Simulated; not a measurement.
# Cu2S2, r2SCAN: a self-consistent calculation at fixed positions

Program: an electronic-structure code (development build), plane waves with its own PAW datasets. The cell is a known structure type with other elements put in, at an estimated volume. It was generated, and needn't be a real material.

## Input

Lengths are in Å, energies in eV and positions fractional. Keys for the starting density, mixing and convergence are left out.

```yaml
crystal:
  lattice:
    - [2.77966358, 2.77966358, 0.0]
    - [-2.77966358, 2.77966358, 0.0]
    - [0.0, 0.0, 5.55932717]
  atoms:
    - { symbol: Cu, position: [0.0, 0.0, 0.0], spin: 1.0 }
    - { symbol: Cu, position: [0.5, 0.5, 0.5], spin: -1.0 }
    - { symbol: S, position: [0.5, 0.0, 0.25] }
    - { symbol: S, position: [0.0, 0.5, 0.75] }
kpoints:
  mp_grid: { grid: [5, 5, 3], shift: [0.5, 0.5, 0.0] }
magnetization:
  spin_polarized: true
scf:
  occupations: { method: fermi_dirac }
hamiltonian:
  pseudopotentials: { kind: paw }
  xc: r2scan
basis:
  ecutwfc: 500
```

## Result

- Free energy: -15074.4754 eV per cell, -3768.6188 eV per atom (its zero depends on the PAW datasets)
- Energy extrapolated to zero smearing: -15074.4010 eV per cell
- Valence electrons: 50
- k-points at the start of the run: 12
- Spin: collinear, with every site's spin moment under 0.01 μB

Electrons near each atom are the smooth valence density's integral over a sphere (radii in Å: Cu 1.40, S 1.32). The spheres may overlap, only waves up to 11 Å⁻¹ are summed, and the values aren't ionic charges.

| Atom | Electrons |
|---|---|
| Cu 1 | 18.30 |
| Cu 2 | 18.30 |
| S 3 | 5.24 |
| S 4 | 5.24 |

Long-wave Fourier components of the smooth valence density, as its integral over the cell times exp(-iG·r), in electrons:

| h k l | d, Å | Re | Im |
|---|---|---|---|
| 0 1 1 | 3.210 | 29.8 | -5.76 |
| 0 1 -1 | 3.210 | 29.8 | 5.76 |
| 1 0 1 | 3.210 | 29.8 | 5.76 |
| 1 0 -1 | 3.210 | 29.8 | -5.76 |
| 0 0 2 | 2.780 | 23.6 | 0.00 |
| 1 1 0 | 2.780 | 23.6 | 0.00 |
| 1 -1 0 | 2.780 | 23.6 | 0.00 |
| 1 1 2 | 1.966 | 23.9 | 0.00 |
| 1 1 -2 | 1.966 | 23.9 | 0.00 |
| 1 -1 2 | 1.966 | 23.9 | 0.00 |
| 1 -1 -2 | 1.966 | 23.9 | 0.00 |
| 0 2 0 | 1.966 | 23.9 | 0.00 |
| 2 0 0 | 1.966 | 23.9 | 0.00 |
| 0 1 3 | 1.676 | 19.5 | 0.35 |

This state isn't known to be the ground state.
